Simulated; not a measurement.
# Y2F12Pb2, PBE: a self-consistent calculation at fixed positions

Program: an electronic-structure code (development build), plane waves with its own PAW datasets. The cell is a known structure type with other elements put in, then strained and with its atoms displaced. It was generated, and needn't be a real material.

## Input

Lengths are in Å, energies in eV and positions fractional. Keys for the starting density, mixing and convergence are left out.

```yaml
crystal:
  lattice:
    - [5.125685, 0.098563, 0.194247]
    - [0.098563, 5.23029, 0.009283]
    - [0.33406, 0.015965, 8.648818]
  atoms:
    - { symbol: "Y", position: [0.006085, 0.98296, 0.997906] }
    - { symbol: "Y", position: [0.996625, 0.002627, 0.502605] }
    - { symbol: F, position: [0.190062, 0.197331, 0.249753] }
    - { symbol: F, position: [0.801067, 0.193409, 0.74327] }
    - { symbol: F, position: [0.811667, 0.802958, 0.254456] }
    - { symbol: F, position: [0.191514, 0.813295, 0.751633] }
    - { symbol: F, position: [0.796001, 0.787199, 0.750073] }
    - { symbol: F, position: [0.197876, 0.793208, 0.250958] }
    - { symbol: F, position: [0.196413, 0.200355, 0.750839] }
    - { symbol: F, position: [0.797853, 0.179976, 0.25251] }
    - { symbol: F, position: [0.987461, 0.4941, 0.500413] }
    - { symbol: F, position: [0.486943, 0.999204, 0.005666] }
    - { symbol: F, position: [0.505177, 0.493194, 0.996148] }
    - { symbol: F, position: [0.506487, 0.502473, 0.508198] }
    - { symbol: Pb, position: [0.500625, 0.487215, 0.243056] }
    - { symbol: Pb, position: [0.502294, 0.500585, 0.750528] }
kpoints:
  mp_grid: { grid: [4, 4, 2], shift: [0.0, 0.0, 0.5] }
magnetization:
  spin_polarized: false
scf:
  occupations: { method: fermi_dirac }
  lower_state_search: "off"
hamiltonian:
  pseudopotentials: { kind: paw }
  xc: pbe
basis:
  ecutwfc: 420
```

## Result

- Free energy: -41214.4256 eV per cell, -2575.9016 eV per atom (its zero depends on the PAW datasets)
- Energy extrapolated to zero smearing: -41214.3828 eV per cell
- Valence electrons: 134
- k-points at the start of the run: 16
- Spin: not polarised

Electrons near each atom are the smooth valence density's integral over a sphere (radii in Å: Y 1.40, F 0.96, Pb 1.40). The spheres may overlap, only waves up to 11 Å⁻¹ are summed, and the values aren't ionic charges.

| Atom | Electrons |
|---|---|
| Y 1 | 8.42 |
| Y 2 | 8.41 |
| F 3 | 6.70 |
| F 4 | 6.72 |
| F 5 | 6.69 |
| F 6 | 6.72 |
| F 7 | 6.71 |
| F 8 | 6.71 |
| F 9 | 6.70 |
| F 10 | 6.72 |
| F 11 | 6.66 |
| F 12 | 6.66 |
| F 13 | 6.73 |
| F 14 | 6.71 |
| Pb 15 | 12.00 |
| Pb 16 | 12.09 |

Long-wave Fourier components of the smooth valence density, as its integral over the cell times exp(-iG·r), in electrons:

| h k l | d, Å | Re | Im |
|---|---|---|---|
| 0 0 1 | 8.630 | 0.04 | 0.54 |
| 0 1 0 | 5.227 | -1.94 | -0.09 |
| 1 0 0 | 5.112 | -1.70 | 0.72 |
| 1 0 1 | 4.553 | -14.1 | -2.61 |
| 0 1 1 | 4.474 | 12.0 | -0.07 |
| 0 1 -1 | 4.468 | 13.0 | 1.92 |
| 0 0 2 | 4.315 | -31.2 | -1.36 |
| 1 0 -1 | 4.258 | -13.3 | -1.60 |
| 1 1 0 | 3.726 | 35.0 | 0.07 |
| 1 -1 0 | 3.587 | 34.8 | -2.74 |
| 1 1 1 | 3.494 | 2.69 | 0.81 |
| 1 0 2 | 3.429 | 1.52 | 1.40 |
| 1 -1 1 | 3.376 | 1.01 | -0.64 |
| 1 1 -1 | 3.352 | -2.34 | 0.77 |

This state isn't known to be the ground state.
